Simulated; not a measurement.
# Pb2Bi2Cl2O4, r2SCAN with spin-orbit coupling: a self-consistent calculation at fixed positions

Program: an electronic-structure code (development build), plane waves with its own PAW datasets. The cell is strained, with displaced atoms. It was generated, and needn't be a real material.

## Input

Lengths are in Å, energies in eV and positions fractional. Keys for the starting density, mixing and convergence are left out.

```yaml
crystal:
  lattice:
    - [-5.678649, 0.057801, -0.004543]
    - [0.057267, -5.53628, 0.011869]
    - [2.84434, -0.042127, 6.206055]
  atoms:
    - { symbol: Pb, position: [0.398536, 0.75924, 0.772251] }
    - { symbol: Pb, position: [0.624693, 0.255707, 0.23942] }
    - { symbol: Bi, position: [0.092127, 0.752596, 0.176783] }
    - { symbol: Bi, position: [0.919387, 0.252506, 0.816947] }
    - { symbol: Cl, position: [0.739105, 0.748426, 0.489329] }
    - { symbol: Cl, position: [0.252772, 0.250184, 0.501331] }
    - { symbol: O, position: [0.757722, 0.997454, 0.006322] }
    - { symbol: O, position: [0.258185, 0.50494, 0.000753] }
    - { symbol: O, position: [0.253744, 0.016739, 0.996619] }
    - { symbol: O, position: [0.753777, 0.488611, 0.001245] }
kpoints:
  mp_grid: { grid: [4, 3, 3], shift: [0.0, 0.5, 0.5] }
magnetization:
  noncollinear: true
  spin_orbit: true
scf:
  occupations: { method: fermi_dirac }
hamiltonian:
  pseudopotentials: { kind: paw_fr }
  xc: r2scan
basis:
  ecutwfc: 500
```

## Result

- Free energy: -52972.3944 eV per cell, -5297.2394 eV per atom (its zero depends on the PAW datasets)
- Energy extrapolated to zero smearing: -52972.3944 eV per cell
- Valence electrons: 96
- k-points at the start of the run: 19
- Spin: spinor wavefunctions, with every site's spin moment under 0.01 μB

Electrons near each atom are the smooth valence density's integral over a sphere (radii in Å: Pb 1.40, Bi 1.40, Cl 1.28, O 0.95). The spheres may overlap, only waves up to 11 Å⁻¹ are summed, and the values aren't ionic charges.

| Atom | Electrons |
|---|---|
| Pb 1 | 11.84 |
| Pb 2 | 11.84 |
| Bi 3 | 12.68 |
| Bi 4 | 12.69 |
| Cl 5 | 6.21 |
| Cl 6 | 6.21 |
| O 7 | 5.64 |
| O 8 | 5.63 |
| O 9 | 5.64 |
| O 10 | 5.63 |

Long-wave Fourier components of the smooth valence density, as its integral over the cell times exp(-iG·r), in electrons:

| h k l | d, Å | Re | Im |
|---|---|---|---|
| 0 0 1 | 6.204 | 23.6 | -0.41 |
| 0 1 0 | 5.535 | 0.17 | -0.75 |
| 1 0 -1 | 5.166 | 3.05 | -0.47 |
| 1 0 0 | 5.160 | 2.78 | 0.46 |
| 0 1 1 | 4.139 | -0.23 | 0.96 |
| 0 1 -1 | 4.122 | 0.41 | -0.17 |
| 1 -1 -1 | 3.816 | 14.0 | -0.19 |
| 1 -1 0 | 3.807 | -12.5 | 0.74 |
| 1 1 0 | 3.743 | 12.5 | -2.14 |
| 1 1 -1 | 3.739 | -14.1 | 1.84 |
| 1 0 -2 | 3.345 | 7.12 | 0.24 |
| 1 0 1 | 3.341 | 8.51 | -1.01 |
| 0 0 2 | 3.102 | 0.36 | 0.84 |
| 1 -1 -2 | 2.883 | 32.7 | -0.58 |

This state isn't known to be the ground state.
